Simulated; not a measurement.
# Cu2Sc2O4, r2SCAN: a self-consistent calculation at fixed positions

Program: an electronic-structure code (development build), plane waves with its own PAW datasets. The cell matches entry 4000165 of the Crystallography Open Database, at 0.977 times its volume per atom.

## Input

Lengths are in Å, energies in eV and positions fractional. Keys for the starting density, mixing and convergence are left out.

```yaml
crystal:
  lattice:
    - [3.20643584, 0.0, 0.0]
    - [-1.60321792, 2.77685381, 0.0]
    - [0.0, 0.0, 11.32943972]
  atoms:
    - { symbol: Cu, position: [0.3333, 0.6667, 0.25] }
    - { symbol: Cu, position: [0.6666, 0.3333, 0.75] }
    - { symbol: Sc, position: [0.0, 0.0, 0.0] }
    - { symbol: Sc, position: [0.0, 0.0, 0.5] }
    - { symbol: O, position: [0.3333, 0.6667, 0.08976] }
    - { symbol: O, position: [0.6666, 0.3333, 0.58976] }
    - { symbol: O, position: [0.3333, 0.6667, 0.41024] }
    - { symbol: O, position: [0.6667, 0.3334, 0.91024] }
kpoints:
  mp_grid: { grid: [6, 6, 2], shift: [0.0, 0.0, 0.0] }
magnetization:
  spin_polarized: true
scf:
  occupations: { method: cold, width: 0.1851 }
hamiltonian:
  pseudopotentials: { kind: paw }
  xc: r2scan
basis:
  ecutwfc: 500
```

## Result

- Free energy: -19828.3602 eV per cell, -2478.5450 eV per atom (its zero depends on the PAW datasets)
- Energy extrapolated to zero smearing: -19828.3602 eV per cell
- Valence electrons: 84
- k-points at the start of the run: 40
- Spin: collinear, with every site's spin moment under 0.01 μB

Electrons near each atom are the smooth valence density's integral over a sphere (radii in Å: Cu 1.40, Sc 1.40, O 0.95). The spheres may overlap, only waves up to 11 Å⁻¹ are summed, and the values aren't ionic charges.

| Atom | Electrons |
|---|---|
| Cu 1 | 19.09 |
| Cu 2 | 19.09 |
| Sc 3 | 9.97 |
| Sc 4 | 9.97 |
| O 5 | 5.83 |
| O 6 | 5.83 |
| O 7 | 5.83 |
| O 8 | 5.83 |

Long-wave Fourier components of the smooth valence density, as its integral over the cell times exp(-iG·r), in electrons:

| h k l | d, Å | Re | Im |
|---|---|---|---|
| 0 0 2 | 5.665 | -7.22 | 0.00 |
| 0 0 4 | 2.832 | 29.5 | 0.00 |
| 1 0 0 | 2.777 | -10.9 | -0.01 |
| 1 -1 0 | 2.777 | -10.9 | -0.01 |
| 0 1 0 | 2.777 | -10.9 | 0.00 |
| 1 0 1 | 2.697 | -31.7 | -0.01 |
| 1 0 -1 | 2.697 | 31.7 | 0.01 |
| 1 -1 1 | 2.697 | 31.7 | 0.01 |
| 1 -1 -1 | 2.697 | -31.7 | -0.01 |
| 0 1 1 | 2.697 | 31.7 | 0.00 |
| 0 1 -1 | 2.697 | -31.7 | 0.00 |
| 1 0 2 | 2.493 | 20.4 | 0.01 |
| 1 0 -2 | 2.493 | 20.4 | 0.00 |
| 1 -1 2 | 2.493 | 20.4 | 0.00 |

This state isn't known to be the ground state.
